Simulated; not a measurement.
# Ga4Os2, PBE: a self-consistent calculation at fixed positions

Program: an electronic-structure code (development build), plane waves with its own PAW datasets. The cell is a known structure type with other elements put in, at an estimated volume. It was generated, and needn't be a real material.

## Input

Lengths are in Å, energies in eV and positions fractional. Keys for the starting density, mixing and convergence are left out.

```yaml
crystal:
  lattice:
    - [0.0, 0.0, 4.875791]
    - [2.993754, -2.993754, 2.437895]
    - [2.993754, 2.993754, -2.437895]
  atoms:
    - { symbol: Ga, position: [0.66112, 0.5, 0.82224] }
    - { symbol: Ga, position: [0.16112, 0.17776, 0.5] }
    - { symbol: Ga, position: [0.33888, 0.5, 0.17776] }
    - { symbol: Ga, position: [0.83888, 0.82224, 0.5] }
    - { symbol: Os, position: [0.25, 0.0, 0.0] }
    - { symbol: Os, position: [0.75, 0.0, 0.0] }
kpoints:
  mp_grid: { grid: [5, 4, 4], shift: [0.5, 0.5, 0.5] }
magnetization:
  spin_polarized: false
scf:
  occupations: { method: fermi_dirac }
  lower_state_search: "off"
hamiltonian:
  pseudopotentials: { kind: paw }
  xc: pbe
basis:
  ecutwfc: 420
```

## Result

- Free energy: -37900.1831 eV per cell, -6316.6972 eV per atom (its zero depends on the PAW datasets)
- Energy extrapolated to zero smearing: -37900.1465 eV per cell
- Valence electrons: 84
- k-points at the start of the run: 26
- Spin: not polarised

Electrons near each atom are the smooth valence density's integral over a sphere (radii in Å: Ga 1.40, Os 1.40). The spheres may overlap, only waves up to 11 Å⁻¹ are summed, and the values aren't ionic charges.

| Atom | Electrons |
|---|---|
| Ga 1 | 12.41 |
| Ga 2 | 12.41 |
| Ga 3 | 12.41 |
| Ga 4 | 12.41 |
| Os 5 | 15.61 |
| Os 6 | 15.61 |

Long-wave Fourier components of the smooth valence density, as its integral over the cell times exp(-iG·r), in electrons:

| h k l | d, Å | Re | Im |
|---|---|---|---|
| 0 0 1 | 4.234 | 11.9 | 0.00 |
| 0 1 0 | 4.234 | 11.9 | 0.00 |
| 0 1 1 | 2.994 | 2.28 | 0.00 |
| 0 1 -1 | 2.994 | 2.28 | 0.00 |
| 2 1 -1 | 2.438 | 17.8 | 0.00 |
| 1 0 -2 | 2.347 | 23.8 | 0.00 |
| 1 1 -2 | 2.347 | -23.8 | 0.00 |
| 1 0 1 | 2.347 | -23.8 | 0.00 |
| 1 1 1 | 2.347 | 23.8 | 0.00 |
| 1 2 0 | 2.347 | -23.8 | 0.00 |
| 1 2 -1 | 2.347 | 23.8 | 0.00 |
| 1 -1 -1 | 2.347 | -23.8 | 0.00 |
| 1 -1 0 | 2.347 | 23.8 | 0.00 |
| 0 0 2 | 2.117 | 16.6 | 0.00 |

This state isn't known to be the ground state.
